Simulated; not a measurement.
# K2Al2B2O8, r2SCAN: a self-consistent calculation at fixed positions

Program: an electronic-structure code (development build), plane waves with its own PAW datasets. The cell is a known structure type with other elements put in, at an estimated volume. It was generated, and needn't be a real material.

## Input

Lengths are in Å, energies in eV and positions fractional. Keys for the starting density, mixing and convergence are left out.

```yaml
crystal:
  lattice:
    - [2.517064, 4.35968, 0.0]
    - [-2.517064, 4.35968, 0.0]
    - [0.0, 0.0, 8.498569]
  atoms:
    - { symbol: K, position: [0.0, 0.0, 0.25] }
    - { symbol: K, position: [0.0, 0.0, 0.75] }
    - { symbol: Al, position: [0.33333, 0.33334, 0.0594] }
    - { symbol: Al, position: [0.66667, 0.66666, 0.5594] }
    - { symbol: B, position: [0.33333, 0.33334, 0.4416] }
    - { symbol: B, position: [0.66667, 0.66666, 0.9416] }
    - { symbol: O, position: [0.616, 0.395, 0.0] }
    - { symbol: O, position: [0.989, 0.616, 0.0] }
    - { symbol: O, position: [0.395, 0.989, 0.0] }
    - { symbol: O, position: [0.011, 0.605, 0.5] }
    - { symbol: O, position: [0.605, 0.384, 0.5] }
    - { symbol: O, position: [0.384, 0.011, 0.5] }
    - { symbol: O, position: [0.33333, 0.33334, 0.26] }
    - { symbol: O, position: [0.66667, 0.66666, 0.76] }
kpoints:
  mp_grid: { grid: [4, 4, 2], shift: [0.0, 0.0, 0.0] }
magnetization:
  spin_polarized: false
scf:
  occupations: { method: gaussian, width: 0.0195 }
  lower_state_search: "off"
hamiltonian:
  pseudopotentials: { kind: paw }
  xc: r2scan
basis:
  ecutwfc: 500
```

## Result

- Free energy: -9038.1906 eV per cell, -645.5850 eV per atom (its zero depends on the PAW datasets)
- Energy extrapolated to zero smearing: -9038.1882 eV per cell
- Valence electrons: 78
- k-points at the start of the run: 8
- Spin: not polarised

Electrons near each atom are the smooth valence density's integral over a sphere (radii in Å: K 1.40, Al 1.40, B 1.15, O 0.95). The spheres may overlap, only waves up to 11 Å⁻¹ are summed, and the values aren't ionic charges.

| Atom | Electrons |
|---|---|
| K 1 | 7.84 |
| K 2 | 7.84 |
| Al 3 | 5.43 |
| Al 4 | 5.43 |
| B 5 | 3.79 |
| B 6 | 3.79 |
| O 7 | 5.80 |
| O 8 | 5.80 |
| O 9 | 5.80 |
| O 10 | 5.80 |
| O 11 | 5.80 |
| O 12 | 5.80 |
| O 13 | 5.81 |
| O 14 | 5.81 |

Long-wave Fourier components of the smooth valence density, as its integral over the cell times exp(-iG·r), in electrons:

| h k l | d, Å | Re | Im |
|---|---|---|---|
| 1 1 0 | 4.360 | -0.88 | 0.00 |
| 0 1 0 | 4.360 | -0.88 | 0.00 |
| 1 0 0 | 4.360 | -0.88 | 0.00 |
| 0 0 2 | 4.249 | 12.8 | 2.01 |
| 1 1 1 | 3.879 | 10.5 | -2.72 |
| 1 1 -1 | 3.879 | -10.5 | -2.72 |
| 0 1 1 | 3.879 | -10.5 | 2.72 |
| 0 1 -1 | 3.879 | 10.5 | 2.72 |
| 1 0 1 | 3.879 | -10.5 | 2.72 |
| 1 0 -1 | 3.879 | 10.5 | 2.72 |
| 0 1 2 | 3.043 | -11.7 | -0.94 |
| 0 1 -2 | 3.043 | -11.7 | 0.94 |
| 1 0 2 | 3.043 | -11.7 | -0.94 |
| 1 0 -2 | 3.043 | -11.7 | 0.94 |

This state isn't known to be the ground state.
